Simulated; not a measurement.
# SiSe4Na3, PBE: a self-consistent calculation at fixed positions

Program: an electronic-structure code (development build), plane waves with its own PAW datasets. The cell is a known structure type with other elements put in, at an estimated volume. It was generated, and needn't be a real material.

## Input

Lengths are in Å, energies in eV and positions fractional. Keys for the starting density, mixing and convergence are left out.

```yaml
crystal:
  lattice:
    - [-3.638478, 3.638478, 3.638478]
    - [3.638478, -3.638478, 3.638478]
    - [3.638478, 3.638478, -3.638478]
  atoms:
    - { symbol: Si, position: [0.0, 0.0, 0.0] }
    - { symbol: Se, position: [0.3804, 0.3804, 0.3804] }
    - { symbol: Se, position: [0.6196, 0.0, 0.0] }
    - { symbol: Se, position: [0.0, 0.0, 0.6196] }
    - { symbol: Se, position: [0.0, 0.6196, 0.0] }
    - { symbol: Na, position: [0.0, 0.5, 0.5] }
    - { symbol: Na, position: [0.5, 0.0, 0.5] }
    - { symbol: Na, position: [0.5, 0.5, 0.0] }
kpoints:
  mp_grid: { grid: [4, 4, 4], shift: [0.5, 0.5, 0.5] }
magnetization:
  spin_polarized: false
scf:
  occupations: { method: fermi_dirac, width: 0.0148 }
  lower_state_search: "off"
hamiltonian:
  pseudopotentials: { kind: paw }
  xc: pbe
basis:
  ecutwfc: 420
```

## Result

- Free energy: -26977.5220 eV per cell, -3372.1903 eV per atom (its zero depends on the PAW datasets)
- Energy extrapolated to zero smearing: -26977.5183 eV per cell
- Valence electrons: 95
- k-points at the start of the run: 6
- Spin: not polarised

Electrons near each atom are the smooth valence density's integral over a sphere (radii in Å: Si 1.40, Se 1.40, Na 1.40). The spheres may overlap, only waves up to 11 Å⁻¹ are summed, and the values aren't ionic charges.

| Atom | Electrons |
|---|---|
| Si 1 | 3.34 |
| Se 2 | 14.94 |
| Se 3 | 14.94 |
| Se 4 | 14.94 |
| Se 5 | 14.94 |
| Na 6 | 8.22 |
| Na 7 | 8.22 |
| Na 8 | 8.22 |

Long-wave Fourier components of the smooth valence density, as its integral over the cell times exp(-iG·r), in electrons:

| h k l | d, Å | Re | Im |
|---|---|---|---|
| 0 0 1 | 5.146 | 2.12 | 0.00 |
| 0 1 0 | 5.146 | 2.12 | 0.00 |
| 0 1 -1 | 5.146 | 2.12 | 0.00 |
| 1 0 0 | 5.146 | 2.12 | 0.00 |
| 1 0 -1 | 5.146 | 2.12 | 0.00 |
| 1 -1 0 | 5.146 | 2.12 | 0.00 |
| 1 1 -1 | 3.639 | -12.7 | 0.00 |
| 1 -1 1 | 3.639 | -12.7 | 0.00 |
| 1 -1 -1 | 3.639 | -12.7 | 0.00 |
| 0 1 1 | 2.971 | -9.96 | 25.7 |
| 0 1 -2 | 2.971 | -9.96 | 25.7 |
| 1 0 1 | 2.971 | -9.96 | 25.7 |
| 1 0 -2 | 2.971 | -9.96 | 25.7 |
| 1 -2 0 | 2.971 | -9.96 | 25.7 |

This state isn't known to be the ground state.
